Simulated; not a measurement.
# PbTiO3, r2SCAN +U: a self-consistent calculation at fixed positions

Program: an electronic-structure code (development build), plane waves with its own PAW datasets. The cell is a slab in vacuum. It was generated, and needn't be a real material.

## Input

Lengths are in Å, energies in eV and positions fractional. Keys for the starting density, mixing and convergence are left out.

```yaml
crystal:
  lattice:
    - [5.588579, 0.0, 0.0]
    - [-2.469182, -4.69464, 0.0]
    - [0.0, 0.0, 18.33528478]
  atoms:
    - { symbol: Pb, position: [0.252034, 0.739614, 0.53034474] }
    - { symbol: Ti, position: [0.587317, 0.421987, 0.46358702], spin: 1.0 }
    - { symbol: O, position: [0.760087, 0.268134, 0.53232261] }
    - { symbol: O, position: [0.736271, 0.716197, 0.53641298] }
    - { symbol: O, position: [0.242022, 0.24788, 0.53342315] }
kpoints:
  mp_grid: { grid: [4, 4, 1], shift: [0.0, 0.5, 0.0] }
magnetization:
  spin_polarized: true
scf:
  occupations: { method: fermi_dirac }
hamiltonian:
  pseudopotentials: { kind: paw }
  xc: r2scan
  hubbard:
    projectors: all-electron-ortho-atomic
    sites: [{ species: Ti, l: d, u_eff: 5.45 }]
efield:
  axis: 3
  dipole_correction: true
basis:
  ecutwfc: 500
```

## Result

- Free energy: -16121.4184 eV per cell, -3224.2837 eV per atom (its zero depends on the PAW datasets)
- Energy extrapolated to zero smearing: -16121.4007 eV per cell
- Valence electrons: 44
- k-points at the start of the run: 8
- Spin: collinear
- Total spin moment of the cell: about 0.0 μB

Electrons near each atom are the smooth valence density's integral over a sphere (radii in Å: Pb 1.40, Ti 1.40, O 0.95). The spheres may overlap, only waves up to 11 Å⁻¹ are summed, and the values aren't ionic charges. The spin moments are the program's own, from other spheres that don't overlap.

| Atom | Electrons | Spin moment, μB |
|---|---|---|
| Pb 1 | 11.69 | 0.04 |
| Ti 2 | 10.99 | 0.83 |
| O 3 | 5.41 | -0.74 |
| O 4 | 5.49 | -0.49 |
| O 5 | 5.45 | -0.44 |

Eigenvalues of the Hubbard occupation matrices (spin up; spin down):

- Ti 2 3d: 0.11 0.12 0.20 0.52 0.87; 0.05 0.07 0.07 0.12 0.16

Long-wave Fourier components of the smooth valence density, as its integral over the cell times exp(-iG·r), in electrons:

| h k l | d, Å | Re | Im |
|---|---|---|---|
| 0 0 1 | 18.335 | -42.4 | 3.88 |
| 0 0 2 | 9.168 | 38.0 | -7.40 |
| 0 0 3 | 6.112 | -31.5 | 10.2 |
| 1 0 0 | 4.946 | -7.96 | -0.07 |
| 1 0 1 | 4.776 | 9.44 | 1.86 |
| 1 0 -1 | 4.776 | 5.86 | -1.65 |
| 0 1 0 | 4.695 | -10.4 | 0.33 |
| 1 -1 0 | 4.655 | 0.18 | -7.76 |
| 0 0 4 | 4.584 | 23.9 | -12.1 |
| 0 1 1 | 4.548 | 8.28 | 1.01 |
| 0 1 -1 | 4.548 | 11.8 | -1.60 |
| 1 -1 1 | 4.512 | -1.78 | 5.83 |
| 1 -1 -1 | 4.512 | 1.58 | 9.13 |
| 1 0 2 | 4.353 | -10.1 | -3.50 |

This state isn't known to be the ground state.
